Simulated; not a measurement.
# Ba2Mn2Cl2, revPBE: a self-consistent calculation at fixed positions

Program: an electronic-structure code (development build), plane waves with its own PAW datasets. The cell is a known structure type with other elements put in, at an estimated volume. It was generated, and needn't be a real material.

## Input

Lengths are in Å, energies in eV and positions fractional. Keys for the starting density, mixing and convergence are left out.

```yaml
crystal:
  lattice:
    - [4.5387644, 0.0, 0.0]
    - [0.0, 4.5387644, 0.0]
    - [0.0, 0.0, 7.41565025]
  atoms:
    - { symbol: Ba, position: [0.0, 0.5, 0.215] }
    - { symbol: Ba, position: [0.5, 0.0, 0.785] }
    - { symbol: Mn, position: [0.0, 0.0, 0.0] }
    - { symbol: Mn, position: [0.5, 0.5, 0.0] }
    - { symbol: Cl, position: [0.0, 0.5, 0.65] }
    - { symbol: Cl, position: [0.5, 0.0, 0.35] }
kpoints:
  mp_grid: { grid: [4, 4, 3], shift: [0.5, 0.5, 0.5] }
magnetization:
  spin_polarized: false
scf:
  occupations: { method: fermi_dirac }
  lower_state_search: "off"
hamiltonian:
  pseudopotentials: { kind: paw }
  xc: revpbe
basis:
  ecutwfc: 420
```

## Result

- Free energy: -21878.3396 eV per cell, -3646.3899 eV per atom (its zero depends on the PAW datasets)
- Energy extrapolated to zero smearing: -21878.0571 eV per cell
- Valence electrons: 64
- k-points at the start of the run: 6
- Spin: not polarised

Electrons near each atom are the smooth valence density's integral over a sphere (radii in Å: Ba 1.40, Mn 1.40, Cl 1.28). The spheres may overlap, only waves up to 11 Å⁻¹ are summed, and the values aren't ionic charges.

| Atom | Electrons |
|---|---|
| Ba 1 | 7.58 |
| Ba 2 | 7.58 |
| Mn 3 | 14.33 |
| Mn 4 | 14.33 |
| Cl 5 | 6.19 |
| Cl 6 | 6.19 |

Long-wave Fourier components of the smooth valence density, as its integral over the cell times exp(-iG·r), in electrons:

| h k l | d, Å | Re | Im |
|---|---|---|---|
| 0 0 1 | 7.416 | 24.2 | 0.00 |
| 0 1 1 | 3.871 | 0.00 | 2.17 |
| 0 1 -1 | 3.871 | 0.00 | -2.17 |
| 1 0 1 | 3.871 | 0.00 | -2.17 |
| 1 0 -1 | 3.871 | 0.00 | 2.17 |
| 0 0 2 | 3.708 | 12.1 | 0.00 |
| 1 1 0 | 3.209 | 6.19 | 0.00 |
| 1 -1 0 | 3.209 | 6.19 | 0.00 |
| 1 1 1 | 2.945 | 23.2 | 0.00 |
| 1 1 -1 | 2.945 | 23.2 | 0.00 |
| 1 -1 1 | 2.945 | 23.2 | 0.00 |
| 1 -1 -1 | 2.945 | 23.2 | 0.00 |
| 0 1 2 | 2.872 | 0.00 | 8.97 |
| 0 1 -2 | 2.872 | 0.00 | -8.97 |

This state isn't known to be the ground state.
